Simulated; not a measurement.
# Mo2O8Cl2Fe2, a composed functional: a self-consistent calculation at fixed positions

Program: an electronic-structure code (development build), plane waves with its own PAW datasets. The cell is a slab in vacuum. It was generated, and needn't be a real material.

## Input

Lengths are in Å, energies in eV and positions fractional. Keys for the starting density, mixing and convergence are left out.

```yaml
crystal:
  lattice:
    - [5.182344, 0.0, 0.0]
    - [-0.142388, -9.319325, 0.0]
    - [0.0, 0.0, 21.07783344]
  atoms:
    - { symbol: Mo, position: [0.019199, 0.808401, 0.59673275], spin: 2.0 }
    - { symbol: Mo, position: [0.990728, 0.303192, 0.58821732], spin: -2.0 }
    - { symbol: O, position: [0.197375, 0.922089, 0.41102496], spin: 0.0 }
    - { symbol: O, position: [0.221721, 0.912189, 0.54767349], spin: 0.0 }
    - { symbol: O, position: [0.22966, 0.202207, 0.54745967], spin: 0.0 }
    - { symbol: O, position: [0.226904, 0.200958, 0.41077456], spin: 0.0 }
    - { symbol: O, position: [0.825873, 0.711115, 0.55014666], spin: 0.0 }
    - { symbol: O, position: [0.825301, 0.412014, 0.53873611], spin: 0.0 }
    - { symbol: O, position: [0.765865, 0.40301, 0.40326725], spin: 0.0 }
    - { symbol: O, position: [0.781004, 0.695216, 0.41280382], spin: 0.0 }
    - { symbol: Cl, position: [0.723818, 0.070772, 0.48113784], spin: 0.0 }
    - { symbol: Cl, position: [0.302454, 0.554282, 0.48589881], spin: 0.0 }
    - { symbol: Fe, position: [0.249408, 0.057977, 0.47533379], spin: 4.0 }
    - { symbol: Fe, position: [0.663932, 0.546001, 0.48192077], spin: -4.0 }
kpoints:
  mp_grid: { grid: [4, 2, 1], shift: [0.0, 0.5, 0.0] }
magnetization:
  spin_polarized: true
scf:
  occupations: { method: fermi_dirac, width: 0.0127 }
hamiltonian:
  pseudopotentials: { kind: paw }
  xc: { exchange: { pbe: 0.87, rpbe: 0.13 }, correlation: lyp }
efield:
  axis: 3
  dipole_correction: true
  amplitude: 0.139
basis:
  ecutwfc: 420
```

## Result

- Free energy: -25563.9588 eV per cell, -1825.9971 eV per atom (its zero depends on the PAW datasets)
- Energy extrapolated to zero smearing: -25563.9569 eV per cell
- Valence electrons: 122
- k-points at the start of the run: 4
- Spin: collinear
- Total spin moment of the cell: about -2.4 μB

Electrons near each atom are the smooth valence density's integral over a sphere (radii in Å: Mo 1.40, O 0.95, Cl 1.28, Fe 1.40). The spheres may overlap, only waves up to 11 Å⁻¹ are summed, and the values aren't ionic charges. The spin moments are the program's own, from other spheres that don't overlap.

| Atom | Electrons | Spin moment, μB |
|---|---|---|
| Mo 1 | 13.60 | 0.49 |
| Mo 2 | 13.38 | -0.65 |
| O 3 | 5.27 | 0.82 |
| O 4 | 5.69 | 0.02 |
| O 5 | 5.67 | -0.02 |
| O 6 | 5.25 | 0.87 |
| O 7 | 5.76 | -0.02 |
| O 8 | 5.80 | -0.01 |
| O 9 | 5.14 | -1.44 |
| O 10 | 5.19 | -1.19 |
| Cl 11 | 6.12 | 0.01 |
| Cl 12 | 6.49 | -0.17 |
| Fe 13 | 15.83 | 2.26 |
| Fe 14 | 16.03 | -2.88 |

Long-wave Fourier components of the smooth valence density, as its integral over the cell times exp(-iG·r), in electrons:

| h k l | d, Å | Re | Im |
|---|---|---|---|
| 0 0 1 | 21.078 | -111 | 3.03 |
| 0 0 2 | 10.539 | 82.5 | -4.38 |
| 0 1 0 | 9.319 | 0.34 | -2.47 |
| 0 1 1 | 8.523 | -1.78 | 2.67 |
| 0 1 -1 | 8.523 | 1.63 | 2.45 |
| 0 0 3 | 7.026 | -46.3 | 3.54 |
| 0 1 2 | 6.981 | 1.81 | -2.50 |
| 0 1 -2 | 6.981 | -3.13 | -2.90 |
| 0 1 3 | 5.610 | -0.21 | 1.56 |
| 0 1 -3 | 5.610 | 3.60 | 3.71 |
| 0 0 4 | 5.269 | 13.8 | -1.22 |
| 1 0 0 | 5.182 | 22.6 | -3.23 |
| 1 0 1 | 5.032 | -17.3 | 15.4 |
| 1 0 -1 | 5.032 | -18.6 | -9.38 |

This state isn't known to be the ground state.
